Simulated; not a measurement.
# HgCl2, PBEsol: a self-consistent calculation at fixed positions

Program: an electronic-structure code (development build), plane waves with its own PAW datasets. The cell is a known structure type with other elements put in, then strained and with its atoms displaced. It was generated, and needn't be a real material.

## Input

Lengths are in Å, energies in eV and positions fractional. Keys for the starting density, mixing and convergence are left out.

```yaml
crystal:
  lattice:
    - [1.900403, 3.409234, 0.007295]
    - [-1.948023, 3.436727, -0.033368]
    - [0.079938, -2.3057, 5.944774]
  atoms:
    - { symbol: Hg, position: [0.906022, 0.053965, 0.011324] }
    - { symbol: Cl, position: [0.189012, 0.254566, 0.756633] }
    - { symbol: Cl, position: [0.708502, 0.810518, 0.264305] }
kpoints:
  mp_grid: { grid: [6, 5, 3], shift: [0.0, 0.5, 0.0] }
magnetization:
  spin_polarized: false
scf:
  occupations: { method: gaussian, width: 0.0306 }
  lower_state_search: "off"
hamiltonian:
  pseudopotentials: { kind: paw }
  xc: pbesol
basis:
  ecutwfc: 420
```

## Result

- Free energy: -15791.3264 eV per cell, -5263.7755 eV per atom (its zero depends on the PAW datasets)
- Energy extrapolated to zero smearing: -15791.3264 eV per cell
- Valence electrons: 34
- k-points at the start of the run: 46
- Spin: not polarised

Electrons near each atom are the smooth valence density's integral over a sphere (radii in Å: Hg 1.40, Cl 1.28). The spheres may overlap, only waves up to 11 Å⁻¹ are summed, and the values aren't ionic charges.

| Atom | Electrons |
|---|---|
| Hg 1 | 18.41 |
| Cl 2 | 6.13 |
| Cl 3 | 6.13 |

Long-wave Fourier components of the smooth valence density, as the integral over the cell of the density times exp(-iG·r), in electrons:

| h k l | d, Å | Re | Im |
|---|---|---|---|
| 0 0 1 | 5.935 | 17.0 | -1.21 |
| 1 1 -1 | 3.366 | 11.2 | 3.98 |
| 0 1 0 | 3.302 | 14.0 | -4.72 |
| 1 0 0 | 3.286 | 11.5 | 7.56 |
| 1 1 0 | 3.187 | 5.35 | 2.39 |
| 0 1 -1 | 3.179 | 5.23 | -2.43 |
| 1 0 -1 | 3.107 | 3.37 | 5.13 |
| 0 0 2 | 2.967 | 5.51 | -0.86 |
| 1 1 -2 | 2.723 | 16.3 | 5.85 |
| 1 0 1 | 2.688 | 15.4 | 7.09 |
| 0 1 1 | 2.660 | 15.7 | -5.97 |
| 0 1 -2 | 2.477 | 9.49 | -1.98 |
| 1 1 1 | 2.458 | 11.3 | 1.91 |
| 1 0 -2 | 2.416 | 7.38 | 6.70 |

This state isn't known to be the ground state.
